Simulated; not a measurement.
# C2H4, r2SCAN: a self-consistent calculation at fixed positions

Program: an electronic-structure code (development build), plane waves with its own PAW datasets. The system is an isolated atom, molecule or cluster in a periodic box.

## Input

Lengths are in Å, energies in eV and positions fractional. Keys for the starting density, mixing and convergence are left out.

```yaml
crystal:
  lattice:
    - [14.539093, 0.0, 0.0]
    - [0.0, 13.091497, 0.0]
    - [0.0, 0.0, 14.396661]
  atoms:
    - { symbol: C, position: [0.532166504, 0.525376868, 0.47566817] }
    - { symbol: C, position: [0.471831004, 0.477251819, 0.525828847] }
    - { symbol: H, position: [0.5152063, 0.552770965, 0.406684399] }
    - { symbol: H, position: [0.597299677, 0.534991187, 0.501258316] }
    - { symbol: H, position: [0.402700323, 0.464134462, 0.498391942] }
    - { symbol: H, position: [0.487535295, 0.447229035, 0.593315601] }
kpoints:
  mp_grid: { grid: [1, 1, 1], shift: [0.0, 0.0, 0.0] }
magnetization:
  spin_polarized: false
scf:
  occupations: { method: fixed }
  lower_state_search: "off"
hamiltonian:
  pseudopotentials: { kind: paw }
  xc: r2scan
basis:
  ecutwfc: 500
```

## Result

- Free energy: -566.8738 eV per cell, -94.4790 eV per atom (its zero depends on the PAW datasets)
- Valence electrons: 12
- k-points at the start of the run: 1
- Spin: not polarised

Electrons near each atom are the smooth valence density's integral over a sphere (radii in Å: C 1.06, H 0.66). The spheres may overlap, only waves up to 11 Å⁻¹ are summed, and the values aren't ionic charges.

| Atom | Electrons |
|---|---|
| C 1 | 4.72 |
| C 2 | 4.66 |
| H 3 | 0.88 |
| H 4 | 0.96 |
| H 5 | 0.87 |
| H 6 | 0.90 |

Long-wave Fourier components of the smooth valence density, as its integral over the cell times exp(-iG·r), in electrons:

| h k l | d, Å | Re | Im |
|---|---|---|---|
| 1 0 0 | 14.539 | -11.3 | 0.11 |
| 0 0 1 | 14.397 | -11.3 | 0.03 |
| 0 1 0 | 13.091 | -11.4 | 0.06 |
| 1 0 1 | 10.230 | 10.9 | -0.14 |
| 1 0 -1 | 10.230 | 10.3 | -0.07 |
| 1 1 0 | 9.729 | 10.2 | -0.16 |
| 1 -1 0 | 9.729 | 11.2 | -0.05 |
| 0 1 1 | 9.686 | 11.3 | -0.09 |
| 0 1 -1 | 9.686 | 10.3 | -0.03 |
| 1 1 1 | 8.061 | -10.4 | 0.20 |
| 1 1 -1 | 8.061 | -8.86 | 0.11 |
| 1 -1 1 | 8.061 | -10.4 | 0.08 |
| 1 -1 -1 | 8.061 | -10.7 | 0.01 |
| 2 0 0 | 7.269 | 9.29 | -0.20 |

This state isn't known to be the ground state.
